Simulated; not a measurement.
# Rb2As4S6, a composed functional: a self-consistent calculation at fixed positions

Program: an electronic-structure code (development build), plane waves with its own PAW datasets. The cell is disordered. It was generated, and needn't be a real material.

## Input

Lengths are in Å, energies in eV and positions fractional. Keys for the starting density, mixing and convergence are left out.

```yaml
crystal:
  lattice:
    - [6.344743, 0.38294, 1.37164]
    - [0.092183, 7.373669, -0.690937]
    - [-0.324701, 1.08059, 7.110318]
  atoms:
    - { symbol: Rb, position: [0.163882, 0.740402, 0.689559] }
    - { symbol: Rb, position: [0.07092, 0.387488, 0.275411] }
    - { symbol: As, position: [0.489304, 0.682218, 0.223656] }
    - { symbol: As, position: [0.69515, 0.666378, 0.542181] }
    - { symbol: As, position: [0.105618, 0.272195, 0.802298] }
    - { symbol: As, position: [0.740838, 0.491061, 0.928467] }
    - { symbol: S, position: [0.212772, 0.992298, 0.05827] }
    - { symbol: S, position: [0.514465, 0.350842, 0.684663] }
    - { symbol: S, position: [0.476164, 0.127857, 0.415738] }
    - { symbol: S, position: [0.690784, 0.131323, 0.058715] }
    - { symbol: S, position: [0.818837, 0.099428, 0.646916] }
    - { symbol: S, position: [0.873579, 0.946473, 0.316968] }
kpoints:
  mp_grid: { grid: [3, 3, 3], shift: [0.0, 0.0, 0.0] }
magnetization:
  spin_polarized: false
scf:
  occupations: { method: gaussian, width: 0.0147 }
  lower_state_search: "off"
hamiltonian:
  pseudopotentials: { kind: paw }
  xc: { exchange: rpw86, correlation: lyp }
basis:
  ecutwfc: 420
```

## Result

- Free energy: -31663.0292 eV per cell, -2638.5858 eV per atom (its zero depends on the PAW datasets)
- Energy extrapolated to zero smearing: -31663.0291 eV per cell
- Valence electrons: 114
- k-points at the start of the run: 14
- Spin: not polarised

Electrons near each atom are the smooth valence density's integral over a sphere (radii in Å: Rb 1.40, As 1.40, S 1.32). The spheres may overlap, only waves up to 11 Å⁻¹ are summed, and the values aren't ionic charges.

| Atom | Electrons |
|---|---|
| Rb 1 | 7.45 |
| Rb 2 | 7.45 |
| As 3 | 13.62 |
| As 4 | 13.71 |
| As 5 | 13.63 |
| As 6 | 13.69 |
| S 7 | 4.97 |
| S 8 | 5.05 |
| S 9 | 4.98 |
| S 10 | 4.94 |
| S 11 | 5.01 |
| S 12 | 4.98 |

Long-wave Fourier components of the smooth valence density, as its integral over the cell times exp(-iG·r), in electrons:

| h k l | d, Å | Re | Im |
|---|---|---|---|
| 0 1 0 | 7.388 | -16.0 | -0.12 |
| 0 0 1 | 7.082 | -0.30 | 6.31 |
| 1 0 0 | 6.399 | -2.98 | 15.1 |
| 0 1 1 | 5.242 | 10.3 | -19.7 |
| 1 0 1 | 5.211 | 4.30 | 11.1 |
| 0 1 -1 | 4.993 | -18.6 | -6.06 |
| 1 1 0 | 4.941 | -2.48 | -28.4 |
| 1 -1 0 | 4.739 | 14.4 | 6.72 |
| 1 1 1 | 4.406 | 8.12 | -14.4 |
| 1 0 -1 | 4.390 | 5.70 | -18.0 |
| 1 -1 1 | 4.125 | 4.62 | -2.15 |
| 1 -1 -1 | 3.776 | -21.3 | -6.59 |
| 1 1 -1 | 3.772 | 6.36 | -10.7 |
| 0 2 0 | 3.694 | -11.2 | -13.8 |

This state isn't known to be the ground state.
